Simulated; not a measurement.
# Ag2Cd4Ga2S8, PBE: a self-consistent calculation at fixed positions

Program: an electronic-structure code (development build), plane waves with its own PAW datasets. The cell is a slab in vacuum. It was generated, and needn't be a real material.

## Input

Lengths are in Å, energies in eV and positions fractional. Keys for the starting density, mixing and convergence are left out.

```yaml
crystal:
  lattice:
    - [10.360063, 0.0, 0.0]
    - [0.116059, 6.81534, 0.0]
    - [0.0, 0.0, 13.888564]
  atoms:
    - { symbol: Ag, position: [0.36656, 0.325112, 0.339917] }
    - { symbol: Ag, position: [0.868909, 0.640943, 0.344172] }
    - { symbol: Cd, position: [0.532262, 0.867231, 0.254831] }
    - { symbol: Cd, position: [0.318901, 0.164557, 0.066889] }
    - { symbol: Cd, position: [0.796308, 0.829734, 0.073236] }
    - { symbol: Cd, position: [0.002916, 0.20085, 0.239674] }
    - { symbol: Ga, position: [0.670596, 0.307228, 0.147281] }
    - { symbol: Ga, position: [0.181951, 0.654902, 0.148033] }
    - { symbol: S, position: [0.471527, 0.113481, 0.201313] }
    - { symbol: S, position: [0.273809, 0.880412, 0.030854] }
    - { symbol: S, position: [0.754542, 0.157383, 0.02822] }
    - { symbol: S, position: [0.983522, 0.817464, 0.194711] }
    - { symbol: S, position: [0.301208, 0.652058, 0.298932] }
    - { symbol: S, position: [0.801603, 0.306724, 0.272869] }
    - { symbol: S, position: [0.605315, 0.579842, 0.112398] }
    - { symbol: S, position: [0.095186, 0.331982, 0.110623] }
kpoints:
  mp_grid: { grid: [2, 3, 1], shift: [0.5, 0.0, 0.0] }
magnetization:
  spin_polarized: false
scf:
  occupations: { method: fermi_dirac }
  lower_state_search: "off"
hamiltonian:
  pseudopotentials: { kind: paw }
  xc: pbe
basis:
  ecutwfc: 420
```

## Result

- Free energy: -62978.9724 eV per cell, -3936.1858 eV per atom (its zero depends on the PAW datasets)
- Energy extrapolated to zero smearing: -62978.9616 eV per cell
- Valence electrons: 192
- k-points at the start of the run: 3
- Spin: not polarised

Electrons near each atom are the smooth valence density's integral over a sphere (radii in Å: Ag 1.40, Cd 1.40, Ga 1.40, S 1.32). The spheres may overlap, only waves up to 11 Å⁻¹ are summed, and the values aren't ionic charges.

| Atom | Electrons |
|---|---|
| Ag 1 | 17.94 |
| Ag 2 | 17.84 |
| Cd 3 | 19.10 |
| Cd 4 | 19.01 |
| Cd 5 | 18.70 |
| Cd 6 | 18.99 |
| Ga 7 | 12.72 |
| Ga 8 | 11.89 |
| S 9 | 5.97 |
| S 10 | 5.56 |
| S 11 | 5.43 |
| S 12 | 5.27 |
| S 13 | 5.24 |
| S 14 | 5.50 |
| S 15 | 5.43 |
| S 16 | 5.37 |

Long-wave Fourier components of the smooth valence density, as the integral over the cell of the density times exp(-iG·r), in electrons:

| h k l | d, Å | Re | Im |
|---|---|---|---|
| 0 0 1 | 13.889 | 52.5 | -139 |
| 1 0 0 | 10.359 | -3.14 | 3.76 |
| 1 0 1 | 8.303 | 2.29 | 2.12 |
| 1 0 -1 | 8.303 | -5.09 | 0.05 |
| 0 0 2 | 6.944 | -39.9 | -36.2 |
| 0 1 0 | 6.815 | 6.90 | -8.89 |
| 0 1 1 | 6.118 | 17.2 | -2.38 |
| 0 1 -1 | 6.118 | 30.7 | -5.08 |
| 1 0 2 | 5.768 | 0.27 | -4.51 |
| 1 0 -2 | 5.768 | -4.18 | -1.58 |
| 1 1 0 | 5.739 | -33.5 | 8.62 |
| 1 -1 0 | 5.649 | 12.1 | -6.92 |
| 1 1 1 | 5.304 | 0.13 | 23.2 |
| 1 1 -1 | 5.304 | -2.35 | -18.9 |

This state isn't known to be the ground state.
